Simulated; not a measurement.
# Sn3Ag3Ge3, r2SCAN: a self-consistent calculation at fixed positions

Program: an electronic-structure code (development build), plane waves with its own PAW datasets. The cell is a known structure type with other elements put in, at an estimated volume. It was generated, and needn't be a real material.

## Input

Lengths are in Å, energies in eV and positions fractional. Keys for the starting density, mixing and convergence are left out.

```yaml
crystal:
  lattice:
    - [7.101073, 0.0, 0.0]
    - [-3.550537, 6.149712, 0.0]
    - [0.0, 0.0, 4.196089]
  atoms:
    - { symbol: Sn, position: [0.41674, 0.0, 0.0] }
    - { symbol: Sn, position: [0.58326, 0.58326, 0.0] }
    - { symbol: Sn, position: [0.0, 0.41674, 0.0] }
    - { symbol: Ag, position: [0.75131, 0.0, 0.5] }
    - { symbol: Ag, position: [0.24869, 0.24869, 0.5] }
    - { symbol: Ag, position: [0.0, 0.75131, 0.5] }
    - { symbol: Ge, position: [0.6667, 0.3333, 0.5] }
    - { symbol: Ge, position: [0.3333, 0.6667, 0.5] }
    - { symbol: Ge, position: [0.0, 0.0, 0.0] }
kpoints:
  mp_grid: { grid: [3, 3, 4], shift: [0.0, 0.0, 0.5] }
magnetization:
  spin_polarized: false
scf:
  occupations: { method: fermi_dirac, width: 0.0453 }
  lower_state_search: "off"
hamiltonian:
  pseudopotentials: { kind: paw }
  xc: r2scan
basis:
  ecutwfc: 500
```

## Result

- Free energy: -53833.8948 eV per cell, -5981.5439 eV per atom (its zero depends on the PAW datasets)
- Energy extrapolated to zero smearing: -53833.8748 eV per cell
- Valence electrons: 141
- k-points at the start of the run: 8
- Spin: not polarised

Electrons near each atom are the smooth valence density's integral over a sphere (radii in Å: Sn 1.40, Ag 1.40, Ge 1.40). The spheres may overlap, only waves up to 11 Å⁻¹ are summed, and the values aren't ionic charges.

| Atom | Electrons |
|---|---|
| Sn 1 | 12.14 |
| Sn 2 | 12.14 |
| Sn 3 | 12.14 |
| Ag 4 | 18.13 |
| Ag 5 | 18.12 |
| Ag 6 | 18.13 |
| Ge 7 | 12.87 |
| Ge 8 | 12.87 |
| Ge 9 | 12.92 |

Long-wave Fourier components of the smooth valence density, as its integral over the cell times exp(-iG·r), in electrons:

| h k l | d, Å | Re | Im |
|---|---|---|---|
| 1 0 0 | 6.150 | 8.58 | 0.00 |
| 0 1 0 | 6.150 | 8.58 | 0.00 |
| 1 -1 0 | 6.150 | 8.56 | 0.00 |
| 0 0 1 | 4.196 | -26.3 | 0.00 |
| 1 1 0 | 3.550 | 6.47 | 10.6 |
| 2 -1 0 | 3.550 | 6.47 | -10.6 |
| 1 -2 0 | 3.550 | 6.47 | 10.6 |
| 0 1 1 | 3.466 | 0.12 | 0.00 |
| 0 1 -1 | 3.466 | 0.12 | 0.00 |
| 1 0 1 | 3.466 | 0.12 | 0.00 |
| 1 0 -1 | 3.466 | 0.12 | 0.00 |
| 1 -1 1 | 3.466 | 0.14 | 0.00 |
| 1 -1 -1 | 3.466 | 0.14 | 0.00 |
| 2 0 0 | 3.075 | 3.76 | 0.00 |

This state isn't known to be the ground state.
